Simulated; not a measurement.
# I2LiAlF6, r2SCAN with spin-orbit coupling: a self-consistent calculation at fixed positions

Program: an electronic-structure code (development build), plane waves with its own PAW datasets. The cell is a known structure type with other elements put in, at an estimated volume. It was generated, and needn't be a real material.

## Input

Lengths are in Å, energies in eV and positions fractional. Keys for the starting density, mixing and convergence are left out.

```yaml
crystal:
  lattice:
    - [0.0, 3.986343, 3.986343]
    - [3.986343, 0.0, 3.986343]
    - [3.986343, 3.986343, 0.0]
  atoms:
    - { symbol: I, position: [0.25, 0.25, 0.25] }
    - { symbol: I, position: [0.75, 0.75, 0.75] }
    - { symbol: Li, position: [0.5, 0.5, 0.5] }
    - { symbol: Al, position: [0.0, 0.0, 0.0] }
    - { symbol: F, position: [0.7689, 0.2311, 0.2311] }
    - { symbol: F, position: [0.2311, 0.7689, 0.2311] }
    - { symbol: F, position: [0.2311, 0.7689, 0.7689] }
    - { symbol: F, position: [0.7689, 0.2311, 0.7689] }
    - { symbol: F, position: [0.2311, 0.2311, 0.7689] }
    - { symbol: F, position: [0.7689, 0.7689, 0.2311] }
kpoints:
  mp_grid: { grid: [4, 4, 4], shift: [0.0, 0.0, 0.0] }
magnetization:
  noncollinear: true
  spin_orbit: true
scf:
  occupations: { method: gaussian, width: 0.2802 }
hamiltonian:
  pseudopotentials: { kind: paw_fr }
  xc: r2scan
basis:
  ecutwfc: 500
```

## Result

- Free energy: -20638.8627 eV per cell, -2063.8863 eV per atom (its zero depends on the PAW datasets)
- Energy extrapolated to zero smearing: -20638.7192 eV per cell
- Valence electrons: 82
- k-points at the start of the run: 8
- Spin: spinor wavefunctions, with every site's spin moment under 0.01 μB

Electrons near each atom are the smooth valence density's integral over a sphere (radii in Å: I 1.40, Li 1.40, Al 1.40, F 0.96). The spheres may overlap, only waves up to 11 Å⁻¹ are summed, and the values aren't ionic charges.

| Atom | Electrons |
|---|---|
| I 1 | 14.86 |
| I 2 | 14.86 |
| Li 3 | 2.85 |
| Al 4 | 4.18 |
| F 5 | 6.76 |
| F 6 | 6.76 |
| F 7 | 6.76 |
| F 8 | 6.76 |
| F 9 | 6.76 |
| F 10 | 6.76 |

Long-wave Fourier components of the smooth valence density, as its integral over the cell times exp(-iG·r), in electrons:

| h k l | d, Å | Re | Im |
|---|---|---|---|
| 0 1 0 | 4.603 | 3.56 | 0.00 |
| 1 0 0 | 4.603 | 3.56 | 0.00 |
| 1 1 1 | 4.603 | 3.56 | 0.00 |
| 0 0 1 | 4.603 | 3.56 | 0.00 |
| 0 1 1 | 3.986 | -8.82 | 0.00 |
| 1 0 1 | 3.986 | -8.82 | 0.00 |
| 1 1 0 | 3.986 | -8.82 | 0.00 |
| 1 1 2 | 2.819 | 11.0 | 0.00 |
| 1 2 1 | 2.819 | 11.0 | 0.00 |
| 1 -1 0 | 2.819 | 11.0 | 0.00 |
| 2 1 1 | 2.819 | 11.0 | 0.00 |
| 0 1 -1 | 2.819 | 11.0 | 0.00 |
| 1 0 -1 | 2.819 | 11.0 | 0.00 |
| 0 1 2 | 2.404 | -2.63 | 0.00 |

A later search on this cell and these settings reached a state 23 meV per atom lower, so the state above isn't the ground state.
